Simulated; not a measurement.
# Fe10O10Cl10, r2SCAN: a self-consistent calculation at fixed positions

Program: an electronic-structure code (development build), plane waves with its own PAW datasets. The cell is a slab in vacuum. It was generated, and needn't be a real material.

## Input

Lengths are in Å, energies in eV and positions fractional. Keys for the starting density, mixing and convergence are left out.

```yaml
crystal:
  lattice:
    - [3.803696, 0.0, 0.0]
    - [-0.028, 3.302181, 0.0]
    - [0.0, 0.0, 47.446107]
  atoms:
    - { symbol: Fe, position: [0.020637, 0.492495, 0.095412] }
    - { symbol: Fe, position: [0.146908, 0.561285, 0.271681] }
    - { symbol: Fe, position: [0.319973, 0.635539, 0.435131] }
    - { symbol: Fe, position: [0.511942, 0.712591, 0.606002] }
    - { symbol: Fe, position: [0.548071, 0.724275, 0.77441] }
    - { symbol: Fe, position: [0.526632, 0.086893, 0.065474] }
    - { symbol: Fe, position: [0.653328, 0.984041, 0.240247] }
    - { symbol: Fe, position: [0.800748, 0.102413, 0.404058] }
    - { symbol: Fe, position: [0.0009, 0.20943, 0.57292] }
    - { symbol: Fe, position: [0.052598, 0.186844, 0.740572] }
    - { symbol: O, position: [0.102383, 0.966852, 0.071089] }
    - { symbol: O, position: [0.194681, 0.056699, 0.239325] }
    - { symbol: O, position: [0.316419, 0.118529, 0.40483] }
    - { symbol: O, position: [0.410968, 0.136444, 0.573709] }
    - { symbol: O, position: [0.510511, 0.201686, 0.738854] }
    - { symbol: O, position: [0.531957, 0.551114, 0.099644] }
    - { symbol: O, position: [0.62752, 0.59715, 0.268705] }
    - { symbol: O, position: [0.803475, 0.618254, 0.435284] }
    - { symbol: O, position: [0.929409, 0.597991, 0.602956] }
    - { symbol: O, position: [0.064314, 0.717141, 0.768275] }
    - { symbol: Cl, position: [0.102376, 0.025934, 0.139251] }
    - { symbol: Cl, position: [0.182055, 0.105798, 0.299228] }
    - { symbol: Cl, position: [0.303226, 0.064444, 0.473666] }
    - { symbol: Cl, position: [0.44248, 0.139101, 0.634714] }
    - { symbol: Cl, position: [0.517188, 0.13798, 0.809009] }
    - { symbol: Cl, position: [0.500708, 0.499546, 0.031996] }
    - { symbol: Cl, position: [0.647542, 0.60069, 0.200097] }
    - { symbol: Cl, position: [0.748348, 0.529403, 0.368485] }
    - { symbol: Cl, position: [0.890637, 0.649307, 0.541324] }
    - { symbol: Cl, position: [0.990063, 0.635901, 0.706959] }
kpoints:
  mp_grid: { grid: [5, 5, 1], shift: [0.5, 0.0, 0.0] }
magnetization:
  spin_polarized: false
scf:
  occupations: { method: fermi_dirac }
  lower_state_search: "off"
hamiltonian:
  pseudopotentials: { kind: paw }
  xc: r2scan
basis:
  ecutwfc: 500
```

## Result

- Free energy: -61370.9503 eV per cell, -2045.6983 eV per atom (its zero depends on the PAW datasets)
- Energy extrapolated to zero smearing: -61370.3424 eV per cell
- Valence electrons: 290
- k-points at the start of the run: 13
- Spin: not polarised

Electrons near each atom are the smooth valence density's integral over a sphere (radii in Å: Fe 1.40, O 0.95, Cl 1.28). The spheres may overlap, only waves up to 11 Å⁻¹ are summed, and the values aren't ionic charges.

| Atom | Electrons |
|---|---|
| Fe 1 | 15.92 |
| Fe 2 | 16.52 |
| Fe 3 | 15.91 |
| Fe 4 | 16.90 |
| Fe 5 | 15.92 |
| Fe 6 | 16.42 |
| Fe 7 | 16.28 |
| Fe 8 | 16.00 |
| Fe 9 | 17.02 |
| Fe 10 | 16.33 |
| O 11 | 5.75 |
| O 12 | 5.65 |
| O 13 | 5.66 |
| O 14 | 5.80 |
| O 15 | 5.64 |
| O 16 | 5.60 |
| O 17 | 5.72 |
| O 18 | 5.65 |
| O 19 | 5.78 |
| O 20 | 5.68 |
| Cl 21 | 6.05 |
| Cl 22 | 6.45 |
| Cl 23 | 6.15 |
| Cl 24 | 6.42 |
| Cl 25 | 6.24 |
| Cl 26 | 6.29 |
| Cl 27 | 6.12 |
| Cl 28 | 6.21 |
| Cl 29 | 6.27 |
| Cl 30 | 6.25 |

Long-wave Fourier components of the smooth valence density, as the integral over the cell of the density times exp(-iG·r), in electrons:

| h k l | d, Å | Re | Im |
|---|---|---|---|
| 0 0 1 | 47.446 | -47.9 | -25.5 |
| 0 0 2 | 23.723 | -27.7 | -42.3 |
| 0 0 3 | 15.815 | 1.14 | -47.3 |
| 0 0 4 | 11.861 | 19.8 | -46.3 |
| 0 0 5 | 9.489 | 36.2 | -29.2 |
| 0 0 6 | 7.908 | -149 | 21.5 |
| 0 0 7 | 6.778 | 19.2 | 2.02 |
| 0 0 8 | 5.931 | 7.65 | 6.48 |
| 0 0 9 | 5.272 | -11.5 | 14.0 |
| 0 0 10 | 4.745 | -2.75 | 17.6 |
| 0 0 11 | 4.313 | -1.16 | 13.9 |
| 0 0 12 | 3.954 | 30.1 | -7.55 |
| 1 0 0 | 3.804 | -8.14 | -4.22 |
| 1 0 1 | 3.791 | -7.79 | -3.09 |

This state isn't known to be the ground state. Spin polarisation was switched off, and a magnetic state may lie much lower.
